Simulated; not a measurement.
# Ni4Th4, PBE +U: a self-consistent calculation at fixed positions

Program: an electronic-structure code (development build), plane waves with its own PAW datasets. The cell is a known structure type with other elements put in, at an estimated volume. It was generated, and needn't be a real material.

## Input

Lengths are in Å, energies in eV and positions fractional. Keys for the starting density, mixing and convergence are left out.

```yaml
crystal:
  lattice:
    - [6.95150174, 0.0, 0.0]
    - [0.0, 4.38340682, 0.0]
    - [0.0, 0.0, 5.61567096]
  atoms:
    - { symbol: Ni, position: [0.03, 0.25, 0.63] }
    - { symbol: Ni, position: [0.47, 0.75, 0.13] }
    - { symbol: Ni, position: [0.53, 0.25, 0.87] }
    - { symbol: Ni, position: [0.97, 0.75, 0.37] }
    - { symbol: Th, position: [0.18, 0.25, 0.124] }
    - { symbol: Th, position: [0.32, 0.75, 0.624] }
    - { symbol: Th, position: [0.68, 0.25, 0.376] }
    - { symbol: Th, position: [0.82, 0.75, 0.876] }
kpoints:
  mp_grid: { grid: [3, 4, 3], shift: [0.5, 0.5, 0.0] }
magnetization:
  spin_polarized: false
scf:
  occupations: { method: gaussian, width: 0.2019 }
hamiltonian:
  pseudopotentials: { kind: paw }
  xc: pbe
  hubbard:
    projectors: all-electron-ortho-atomic
    sites: [{ species: Ni, l: d, u_eff: 1.45 }]
basis:
  ecutwfc: 420
```

## Result

- Free energy: -76293.9674 eV per cell, -9536.7459 eV per atom (its zero depends on the PAW datasets)
- Energy extrapolated to zero smearing: -76293.8772 eV per cell
- Valence electrons: 120
- k-points at the start of the run: 8
- Spin: not polarised

Electrons near each atom are the smooth valence density's integral over a sphere (radii in Å: Ni 1.38, Th 1.40). The spheres may overlap, only waves up to 11 Å⁻¹ are summed, and the values aren't ionic charges.

| Atom | Electrons |
|---|---|
| Ni 1 | 17.81 |
| Ni 2 | 17.81 |
| Ni 3 | 17.81 |
| Ni 4 | 17.81 |
| Th 5 | 8.60 |
| Th 6 | 8.60 |
| Th 7 | 8.60 |
| Th 8 | 8.60 |

Eigenvalues of the Hubbard occupation matrices (for one spin):

- Ni 1 3d: 0.85 0.86 0.90 0.90 0.91
- Ni 2 3d: 0.85 0.86 0.90 0.90 0.91
- Ni 3 3d: 0.85 0.86 0.90 0.90 0.91
- Ni 4 3d: 0.85 0.86 0.90 0.90 0.91

Long-wave Fourier components of the smooth valence density, as its integral over the cell times exp(-iG·r), in electrons:

| h k l | d, Å | Re | Im |
|---|---|---|---|
| 1 0 1 | 4.368 | -34.0 | 0.00 |
| 1 0 -1 | 4.368 | -34.0 | 0.00 |
| 2 0 0 | 3.476 | 41.6 | 0.00 |
| 0 1 1 | 3.455 | 28.6 | 0.00 |
| 0 1 -1 | 3.455 | -28.6 | 0.00 |
| 1 1 1 | 3.094 | -3.31 | 0.00 |
| 1 1 -1 | 3.094 | -3.31 | 0.00 |
| 1 -1 1 | 3.094 | 3.31 | 0.00 |
| 1 -1 -1 | 3.094 | 3.31 | 0.00 |
| 2 0 1 | 2.955 | 6.62 | 0.00 |
| 2 0 -1 | 2.955 | -6.62 | 0.00 |
| 0 0 2 | 2.808 | -3.31 | 0.00 |
| 2 1 0 | 2.724 | -28.4 | 0.00 |
| 2 -1 0 | 2.724 | 28.4 | 0.00 |

This state isn't known to be the ground state.
